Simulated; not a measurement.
# Cu2Te2Li3PrBi2, r2SCAN: a self-consistent calculation at fixed positions

Program: an electronic-structure code (development build), plane waves with its own PAW datasets. The cell is a stack of two films. It was generated, and needn't be a real material.

## Input

Lengths are in Å, energies in eV and positions fractional. Keys for the starting density, mixing and convergence are left out.

```yaml
crystal:
  lattice:
    - [3.922896, -0.028343, -0.057699]
    - [-0.056183, 7.787779, -0.045444]
    - [-0.123757, -0.049173, 8.486624]
  atoms:
    - { symbol: Cu, position: [0.951728, 0.74597, 0.075133] }
    - { symbol: Cu, position: [0.466166, 0.694837, 0.275137] }
    - { symbol: Te, position: [0.964798, 0.462076, 0.173044] }
    - { symbol: Te, position: [0.477503, 0.004009, 0.19287] }
    - { symbol: Li, position: [0.00278, 0.480459, 0.873704] }
    - { symbol: Li, position: [0.973376, 0.19689, 0.486814] }
    - { symbol: Li, position: [0.514686, 0.337189, 0.686225] }
    - { symbol: Pr, position: [0.49702, 0.833831, 0.68279] }
    - { symbol: Bi, position: [0.006419, 0.089189, 0.863242] }
    - { symbol: Bi, position: [0.009295, 0.605876, 0.505712] }
kpoints:
  mp_grid: { grid: [5, 3, 2], shift: [0.0, 0.0, 0.5] }
magnetization:
  spin_polarized: false
scf:
  occupations: { method: fermi_dirac, width: 0.0794 }
  lower_state_search: standard
hamiltonian:
  pseudopotentials: { kind: paw }
  xc: r2scan
basis:
  ecutwfc: 500
```

## Result

- Free energy: -59637.9718 eV per cell, -5963.7972 eV per atom (its zero depends on the PAW datasets)
- Valence electrons: 122
- Spin: not polarised

Electrons near each atom are the smooth valence density's integral over a sphere (radii in Å: Cu 1.40, Te 1.40, Li 1.40, Pr 1.40, Bi 1.40). The spheres may overlap, only waves up to 11 Å⁻¹ are summed, and the values aren't ionic charges.

| Atom | Electrons |
|---|---|
| Cu 1 | 18.48 |
| Cu 2 | 18.54 |
| Te 3 | 14.16 |
| Te 4 | 14.04 |
| Li 5 | 2.66 |
| Li 6 | 2.36 |
| Li 7 | 2.50 |
| Pr 8 | 10.43 |
| Bi 9 | 12.89 |
| Bi 10 | 13.00 |

Long-wave Fourier components of the smooth valence density, as its integral over the cell times exp(-iG·r), in electrons:

| h k l | d, Å | Re | Im |
|---|---|---|---|
| 0 0 1 | 8.483 | 14.3 | -27.9 |
| 0 1 0 | 7.787 | -2.89 | 37.1 |
| 0 1 -1 | 5.771 | -8.26 | -15.5 |
| 0 1 1 | 5.703 | 31.5 | 13.0 |
| 0 0 2 | 4.242 | -17.7 | -21.5 |
| 1 0 0 | 3.921 | 14.2 | 1.68 |
| 0 2 0 | 3.893 | -4.43 | -17.7 |
| 0 1 -2 | 3.744 | -22.9 | -6.37 |
| 0 1 2 | 3.706 | 7.95 | 3.97 |
| 1 0 -1 | 3.600 | 16.9 | -4.59 |
| 0 2 -1 | 3.555 | 8.28 | 3.72 |
| 1 -1 0 | 3.523 | -18.7 | 4.40 |
| 0 2 1 | 3.523 | -5.84 | 6.10 |
| 1 0 1 | 3.520 | 16.4 | 14.9 |

This state isn't known to be the ground state.
